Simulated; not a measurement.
# NaGdS2, a composed functional: a self-consistent calculation at fixed positions

Program: an electronic-structure code (development build), plane waves with its own PAW datasets. The cell is strained, with displaced atoms. It was generated, and needn't be a real material.

## Input

Lengths are in Å, energies in eV and positions fractional. Keys for the starting density, mixing and convergence are left out.

```yaml
crystal:
  lattice:
    - [3.994779, -0.007162, 0.004183]
    - [-2.003592, 3.281584, 0.01467]
    - [-1.992537, 1.128264, 6.57647]
  atoms:
    - { symbol: Na, position: [0.997736, 0.995801, 0.011327], spin: 0.0 }
    - { symbol: Gd, position: [0.463338, 0.443481, 0.545079], spin: 7.0 }
    - { symbol: S, position: [0.222373, 0.757265, 0.766362], spin: 0.0 }
    - { symbol: S, position: [0.802603, 0.283816, 0.278667], spin: 0.0 }
kpoints:
  mp_grid: { grid: [3, 3, 2], shift: [0, 0, 0] }
magnetization:
  spin_polarized: true
scf:
  occupations: { method: fermi_dirac }
hamiltonian:
  pseudopotentials: { kind: paw }
  xc:
    exchange: pbe
    correlation: pbe
    exx: { coeff: 0.449, omega: 0.101 }
basis:
  ecutwfc: 420
```

## Result

The hybrid ran on the mesh above. Its free energy and density were then corrected to a 5×6×3 mesh, by adding the change that a PBE run showed between the two meshes.

- Free energy: -12637.7915 eV per cell, -3159.4479 eV per atom (its zero depends on the PAW datasets)
- Valence electrons: 39
- k-points at the start of the run: 10
- Spin: collinear
- Total spin moment of the cell: about 7.0 μB

Electrons near each atom are the smooth valence density's integral over a sphere (radii in Å: Na 1.40, Gd 1.40, S 1.32). The spheres may overlap, only waves up to 11 Å⁻¹ are summed, and the values aren't ionic charges. The spin moments are the program's own, from other spheres that don't overlap.

| Atom | Electrons | Spin moment, μB |
|---|---|---|
| Na 1 | 8.35 | 0.00 |
| Gd 2 | 15.68 | 6.96 |
| S 3 | 5.57 | -0.04 |
| S 4 | 5.42 | -0.04 |

Long-wave Fourier components of the smooth valence density, as its integral over the cell times exp(-iG·r), in electrons:

| h k l | d, Å | Re | Im |
|---|---|---|---|
| 0 0 1 | 6.573 | -7.10 | 3.72 |
| 1 -1 -1 | 3.369 | -5.09 | -1.52 |
| 1 0 0 | 3.360 | -2.40 | -2.64 |
| 0 0 2 | 3.286 | 10.2 | -5.24 |
| 0 1 0 | 3.228 | -3.90 | -3.56 |
| 1 -1 0 | 3.225 | 11.7 | -1.77 |
| 1 0 -1 | 3.212 | 10.4 | 5.62 |
| 0 1 1 | 3.120 | 11.9 | 2.03 |
| 1 -1 -2 | 2.813 | 19.9 | 6.64 |
| 1 0 1 | 2.811 | 20.7 | -1.91 |
| 0 1 -1 | 2.717 | 18.4 | 6.27 |
| 1 -1 1 | 2.578 | -1.13 | 2.95 |
| 1 0 -2 | 2.569 | -0.69 | -5.56 |
| 0 1 2 | 2.533 | -1.91 | 0.83 |

This state isn't known to be the ground state.
